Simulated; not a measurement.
# Ru4Si2O8, revPBE: a self-consistent calculation at fixed positions

Program: an electronic-structure code (development build), plane waves with its own PAW datasets. The cell is a known structure type with other elements put in, at an estimated volume. It was generated, and needn't be a real material.

## Input

Lengths are in Å, energies in eV and positions fractional. Keys for the starting density, mixing and convergence are left out.

```yaml
crystal:
  lattice:
    - [0.0, 4.197492, 4.197492]
    - [4.197492, 0.0, 4.197492]
    - [4.197492, 4.197492, 0.0]
  atoms:
    - { symbol: Ru, position: [0.5, 0.5, 0.5] }
    - { symbol: Ru, position: [0.0, 0.5, 0.5] }
    - { symbol: Ru, position: [0.5, 0.5, 0.0] }
    - { symbol: Ru, position: [0.5, 0.0, 0.5] }
    - { symbol: Si, position: [0.125, 0.125, 0.125] }
    - { symbol: Si, position: [0.875, 0.875, 0.875] }
    - { symbol: O, position: [0.2409, 0.2409, 0.2409] }
    - { symbol: O, position: [0.2227, 0.7591, 0.7591] }
    - { symbol: O, position: [0.2409, 0.2409, 0.7773] }
    - { symbol: O, position: [0.7591, 0.2227, 0.7591] }
    - { symbol: O, position: [0.7773, 0.2409, 0.2409] }
    - { symbol: O, position: [0.7591, 0.7591, 0.7591] }
    - { symbol: O, position: [0.2409, 0.7773, 0.2409] }
    - { symbol: O, position: [0.7591, 0.7591, 0.2227] }
kpoints:
  mp_grid: { grid: [4, 4, 4], shift: [0.0, 0.0, 0.0] }
magnetization:
  spin_polarized: false
scf:
  occupations: { method: fermi_dirac }
  lower_state_search: "off"
hamiltonian:
  pseudopotentials: { kind: paw }
  xc: revpbe
basis:
  ecutwfc: 420
```

## Result

- Free energy: -29354.4015 eV per cell, -2096.7430 eV per atom (its zero depends on the PAW datasets)
- Energy extrapolated to zero smearing: -29354.1876 eV per cell
- Valence electrons: 120
- k-points at the start of the run: 8
- Spin: not polarised

Electrons near each atom are the smooth valence density's integral over a sphere (radii in Å: Ru 1.40, Si 1.40, O 0.95). The spheres may overlap, only waves up to 11 Å⁻¹ are summed, and the values aren't ionic charges.

| Atom | Electrons |
|---|---|
| Ru 1 | 15.13 |
| Ru 2 | 15.13 |
| Ru 3 | 15.13 |
| Ru 4 | 15.13 |
| Si 5 | 6.28 |
| Si 6 | 6.28 |
| O 7 | 5.80 |
| O 8 | 5.80 |
| O 9 | 5.80 |
| O 10 | 5.80 |
| O 11 | 5.80 |
| O 12 | 5.80 |
| O 13 | 5.80 |
| O 14 | 5.80 |

Long-wave Fourier components of the smooth valence density, as its integral over the cell times exp(-iG·r), in electrons:

| h k l | d, Å | Re | Im |
|---|---|---|---|
| 0 0 1 | 4.847 | -19.0 | 0.00 |
| 0 1 0 | 4.847 | -19.0 | 0.00 |
| 1 0 0 | 4.847 | -19.0 | 0.00 |
| 1 1 1 | 4.847 | 19.0 | 0.00 |
| 0 1 -1 | 2.968 | 2.32 | 0.00 |
| 1 0 -1 | 2.968 | 2.32 | 0.00 |
| 1 1 2 | 2.968 | -2.32 | 0.00 |
| 1 2 1 | 2.968 | -2.32 | 0.00 |
| 1 -1 0 | 2.968 | 2.32 | 0.00 |
| 2 1 1 | 2.968 | -2.32 | 0.00 |
| 0 1 2 | 2.531 | -17.9 | 0.00 |
| 0 2 1 | 2.531 | -17.9 | 0.00 |
| 1 0 2 | 2.531 | -17.9 | 0.00 |
| 1 1 -1 | 2.531 | 17.9 | 0.00 |

This state isn't known to be the ground state.
